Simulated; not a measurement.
# CsFe2Sb2, a composed functional: a self-consistent calculation at fixed positions

Program: an electronic-structure code (development build), plane waves with its own PAW datasets. The cell is strained, with displaced atoms. It was generated, and needn't be a real material.

## Input

Lengths are in Å, energies in eV and positions fractional. Keys for the starting density, mixing and convergence are left out.

```yaml
crystal:
  lattice:
    - [-0.062117, 3.959278, 0.014525]
    - [4.030228, -0.062117, -0.014986]
    - [2.011349, 1.922128, -7.354569]
  atoms:
    - { symbol: Cs, position: [0.011133, 0.985073, 0.008976] }
    - { symbol: Fe, position: [0.748102, 0.250873, 0.501838] }
    - { symbol: Fe, position: [0.256228, 0.737056, 0.508038] }
    - { symbol: Sb, position: [0.362679, 0.352346, 0.264047] }
    - { symbol: Sb, position: [0.639682, 0.632917, 0.745154] }
kpoints:
  mp_grid: { grid: [5, 5, 3], shift: [0.0, 0.5, 0.0] }
magnetization:
  spin_polarized: false
scf:
  occupations: { method: fermi_dirac }
  lower_state_search: "off"
hamiltonian:
  pseudopotentials: { kind: paw }
  xc: { exchange: r2scan, correlation: pbe }
basis:
  ecutwfc: 500
```

## Result

- Free energy: -27650.6196 eV per cell, -5530.1239 eV per atom (its zero depends on the PAW datasets)
- Energy extrapolated to zero smearing: -27650.5116 eV per cell
- Valence electrons: 71
- k-points at the start of the run: 38
- Spin: not polarised

Electrons near each atom are the smooth valence density's integral over a sphere (radii in Å: Cs 1.40, Fe 1.40, Sb 1.40). The spheres may overlap, only waves up to 11 Å⁻¹ are summed, and the values aren't ionic charges.

| Atom | Electrons |
|---|---|
| Cs 1 | 6.79 |
| Fe 2 | 15.48 |
| Fe 3 | 15.48 |
| Sb 4 | 13.25 |
| Sb 5 | 13.24 |

Long-wave Fourier components of the smooth valence density, as its integral over the cell times exp(-iG·r), in electrons:

| h k l | d, Å | Re | Im |
|---|---|---|---|
| 0 0 1 | 7.354 | -24.4 | 0.57 |
| 0 1 1 | 3.893 | -10.6 | -0.10 |
| 0 1 0 | 3.878 | -10.2 | -0.25 |
| 1 0 0 | 3.829 | -9.93 | -0.20 |
| 1 0 1 | 3.815 | -9.81 | -0.05 |
| 0 0 2 | 3.677 | 8.86 | -0.85 |
| 0 1 2 | 3.124 | 16.3 | -0.21 |
| 0 1 -1 | 3.102 | 19.2 | 1.67 |
| 1 0 -1 | 3.090 | 17.8 | 0.27 |
| 1 0 2 | 3.069 | 14.6 | -1.30 |
| 1 -1 0 | 2.868 | -2.32 | -0.22 |
| 1 1 1 | 2.780 | -2.70 | 0.23 |
| 1 -1 -1 | 2.682 | 22.8 | -0.67 |
| 1 -1 1 | 2.663 | 22.2 | -2.14 |

This state isn't known to be the ground state.
